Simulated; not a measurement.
# Pt4Na2, a composed functional: a self-consistent calculation at fixed positions

Program: an electronic-structure code (development build), plane waves with its own PAW datasets. The cell is strained, with displaced atoms. It was generated, and needn't be a real material.

## Input

Lengths are in Å, energies in eV and positions fractional. Keys for the starting density, mixing and convergence are left out.

```yaml
crystal:
  lattice:
    - [-0.03815, 3.644729, 3.597399]
    - [3.607376, -0.06671, 3.625959]
    - [3.64366, 3.709573, -0.102994]
  atoms:
    - { symbol: Pt, position: [0.515387, 0.481367, 0.537199] }
    - { symbol: Pt, position: [0.019735, 0.504533, 0.484506] }
    - { symbol: Pt, position: [0.504924, 0.480014, 0.022892] }
    - { symbol: Pt, position: [0.502439, 0.005442, 0.494779] }
    - { symbol: Na, position: [0.124142, 0.117544, 0.143139] }
    - { symbol: Na, position: [0.858041, 0.897537, 0.868887] }
kpoints:
  mp_grid: { grid: [3, 3, 3], shift: [0, 0, 0] }
magnetization:
  spin_polarized: false
scf:
  occupations: { method: fermi_dirac, width: 0.0203 }
hamiltonian:
  pseudopotentials: { kind: paw }
  xc: { preset: r2scan0, exx: 0.162 }
basis:
  ecutwfc: 500
```

## Result

The hybrid ran on the mesh above. Its free energy and density were then corrected to a 4×4×4 mesh, by adding the change that an r2SCAN run showed between the two meshes.

- Free energy: -53116.6685 eV per cell, -8852.7781 eV per atom (its zero depends on the PAW datasets)
- Valence electrons: 90
- k-points at the start of the run: 14
- Spin: not polarised

Electrons near each atom are the smooth valence density's integral over a sphere (radii in Å: Pt 1.40, Na 1.40). The spheres may overlap, only waves up to 11 Å⁻¹ are summed, and the values aren't ionic charges.

| Atom | Electrons |
|---|---|
| Pt 1 | 17.34 |
| Pt 2 | 17.32 |
| Pt 3 | 17.30 |
| Pt 4 | 17.29 |
| Na 5 | 8.45 |
| Na 6 | 8.45 |

Long-wave Fourier components of the smooth valence density, as its integral over the cell times exp(-iG·r), in electrons:

| h k l | d, Å | Re | Im |
|---|---|---|---|
| 0 0 1 | 4.319 | -17.7 | -0.95 |
| 0 1 0 | 4.261 | -16.0 | -4.00 |
| 1 0 0 | 4.220 | -17.6 | 0.84 |
| 1 1 1 | 4.160 | 16.7 | 1.55 |
| 1 0 1 | 3.709 | -2.34 | -1.39 |
| 1 1 0 | 3.661 | 0.74 | 4.03 |
| 0 1 1 | 3.644 | 0.13 | -0.38 |
| 0 1 -1 | 2.653 | 11.9 | 0.03 |
| 1 0 -1 | 2.609 | 12.5 | 2.99 |
| 1 -1 0 | 2.601 | 11.8 | -1.43 |
| 1 1 2 | 2.598 | -13.3 | -5.59 |
| 2 1 1 | 2.560 | -12.7 | -3.81 |
| 1 2 1 | 2.557 | -12.1 | -0.39 |
| 1 0 2 | 2.256 | -23.6 | 6.95 |

This state isn't known to be the ground state.
